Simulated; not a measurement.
# Si3F12, PBE: a self-consistent calculation at fixed positions

Program: an electronic-structure code (development build), plane waves with its own PAW datasets. The cell is a slab in vacuum. It was generated, and needn't be a real material.

## Input

Lengths are in Å, energies in eV and positions fractional. Keys for the starting density, mixing and convergence are left out.

```yaml
crystal:
  lattice:
    - [4.483522, 0.0, 0.0]
    - [-1.234433, 4.397714, 0.0]
    - [0.0, 0.0, 19.307758]
  atoms:
    - { symbol: Si, position: [0.929947, 0.911657, 0.035203] }
    - { symbol: Si, position: [0.482689, 0.442239, 0.231694] }
    - { symbol: Si, position: [0.039577, 0.967258, 0.429287] }
    - { symbol: F, position: [0.111075, 0.087335, 0.10101] }
    - { symbol: F, position: [0.674674, 0.60821, 0.302349] }
    - { symbol: F, position: [0.240175, 0.140249, 0.49559] }
    - { symbol: F, position: [0.925637, 0.576556, 0.03857] }
    - { symbol: F, position: [0.48192, 0.075211, 0.228709] }
    - { symbol: F, position: [0.066577, 0.636317, 0.425541] }
    - { symbol: F, position: [0.57477, 0.920161, 0.034699] }
    - { symbol: F, position: [0.155631, 0.437517, 0.231286] }
    - { symbol: F, position: [0.710482, 0.970119, 0.430353] }
    - { symbol: F, position: [0.653882, 0.608246, 0.161984] }
    - { symbol: F, position: [0.198794, 0.131557, 0.362527] }
    - { symbol: F, position: [0.76779, 0.647364, 0.554773] }
kpoints:
  mp_grid: { grid: [4, 4, 1], shift: [0.5, 0.0, 0.0] }
magnetization:
  spin_polarized: false
scf:
  occupations: { method: fermi_dirac }
  lower_state_search: "off"
hamiltonian:
  pseudopotentials: { kind: paw }
  xc: pbe
basis:
  ecutwfc: 420
```

## Result

- Free energy: -11613.2362 eV per cell, -774.2157 eV per atom (its zero depends on the PAW datasets)
- Energy extrapolated to zero smearing: -11613.0713 eV per cell
- Valence electrons: 96
- k-points at the start of the run: 8
- Spin: not polarised

Electrons near each atom are the smooth valence density's integral over a sphere (radii in Å: Si 1.40, F 0.96). The spheres may overlap, only waves up to 11 Å⁻¹ are summed, and the values aren't ionic charges.

| Atom | Electrons |
|---|---|
| Si 1 | 6.93 |
| Si 2 | 7.80 |
| Si 3 | 8.99 |
| F 4 | 6.76 |
| F 5 | 6.72 |
| F 6 | 6.74 |
| F 7 | 6.82 |
| F 8 | 6.75 |
| F 9 | 6.82 |
| F 10 | 6.77 |
| F 11 | 6.88 |
| F 12 | 6.87 |
| F 13 | 6.77 |
| F 14 | 6.82 |
| F 15 | 6.34 |

Long-wave Fourier components of the smooth valence density, as its integral over the cell times exp(-iG·r), in electrons:

| h k l | d, Å | Re | Im |
|---|---|---|---|
| 0 0 1 | 19.308 | -7.73 | -49.1 |
| 0 0 2 | 9.654 | 13.9 | -4.11 |
| 0 0 3 | 6.436 | -4.48 | -12.4 |
| 0 0 4 | 4.827 | 12.5 | -2.51 |
| 0 1 0 | 4.398 | 3.58 | 7.34 |
| 1 0 0 | 4.317 | 4.44 | 4.00 |
| 0 1 1 | 4.288 | -3.67 | 2.73 |
| 0 1 -1 | 4.288 | -0.40 | 0.56 |
| 1 0 1 | 4.213 | -6.52 | 7.45 |
| 1 0 -1 | 4.213 | -0.89 | 1.79 |
| 0 1 2 | 4.002 | 15.7 | 14.5 |
| 0 1 -2 | 4.002 | 10.7 | 3.60 |
| 1 0 2 | 3.941 | 20.5 | 8.30 |
| 1 0 -2 | 3.941 | 7.76 | 1.75 |

This state isn't known to be the ground state.
